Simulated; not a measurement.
# NaTe2, a composed functional: a self-consistent calculation at fixed positions

Program: an electronic-structure code (development build), plane waves with its own PAW datasets. The cell is a crystal's, with a point defect. It was generated, and needn't be a real material.

## Input

Lengths are in Å, energies in eV and positions fractional. Keys for the starting density, mixing and convergence are left out.

```yaml
crystal:
  lattice:
    - [4.138039, -0.013456, 0.018953]
    - [-2.080672, 3.48207, -0.050084]
    - [-2.039181, 1.081746, 7.306672]
  atoms:
    - { symbol: Na, position: [0.033915, 0.018584, 0.992775] }
    - { symbol: Te, position: [0.225985, 0.758224, 0.721994] }
    - { symbol: Te, position: [0.786129, 0.260239, 0.272884] }
kpoints:
  mp_grid: { grid: [5, 5, 3], shift: [0.0, 0.5, 0.5] }
magnetization:
  spin_polarized: false
scf:
  occupations: { method: fermi_dirac, width: 0.084 }
  lower_state_search: "off"
hamiltonian:
  pseudopotentials: { kind: paw }
  xc:
    exchange: { pbe: { weight: 1.0, kappa: 0.477, mu: 0.1927 } }
    correlation: lyp
basis:
  ecutwfc: 420
```

## Result

- Free energy: -15367.4326 eV per cell, -5122.4775 eV per atom (its zero depends on the PAW datasets)
- Energy extrapolated to zero smearing: -15367.3699 eV per cell
- Valence electrons: 41
- k-points at the start of the run: 38
- Spin: not polarised

Electrons near each atom are the smooth valence density's integral over a sphere (radii in Å: Na 1.40, Te 1.40). The spheres may overlap, only waves up to 11 Å⁻¹ are summed, and the values aren't ionic charges.

| Atom | Electrons |
|---|---|
| Na 1 | 8.35 |
| Te 2 | 13.91 |
| Te 3 | 13.90 |

Long-wave Fourier components of the smooth valence density, as its integral over the cell times exp(-iG·r), in electrons:

| h k l | d, Å | Re | Im |
|---|---|---|---|
| 0 0 1 | 7.328 | 3.73 | 0.31 |
| 0 0 2 | 3.664 | -13.5 | -0.01 |
| 1 -1 -1 | 3.509 | 6.46 | -1.00 |
| 1 0 0 | 3.498 | 10.8 | -1.65 |
| 0 1 0 | 3.444 | 6.80 | -0.81 |
| 1 -1 0 | 3.411 | -13.4 | -1.08 |
| 1 0 -1 | 3.378 | -13.8 | -0.67 |
| 0 1 1 | 3.291 | -13.1 | 0.34 |
| 1 0 1 | 2.974 | 23.9 | -1.48 |
| 0 1 -1 | 2.968 | 24.8 | -2.42 |
| 1 -1 -2 | 2.965 | 24.8 | -1.45 |
| 1 -1 1 | 2.796 | 12.2 | -0.12 |
| 1 0 -2 | 2.765 | 8.32 | -2.08 |
| 0 1 2 | 2.696 | 11.7 | -0.30 |

This state isn't known to be the ground state.
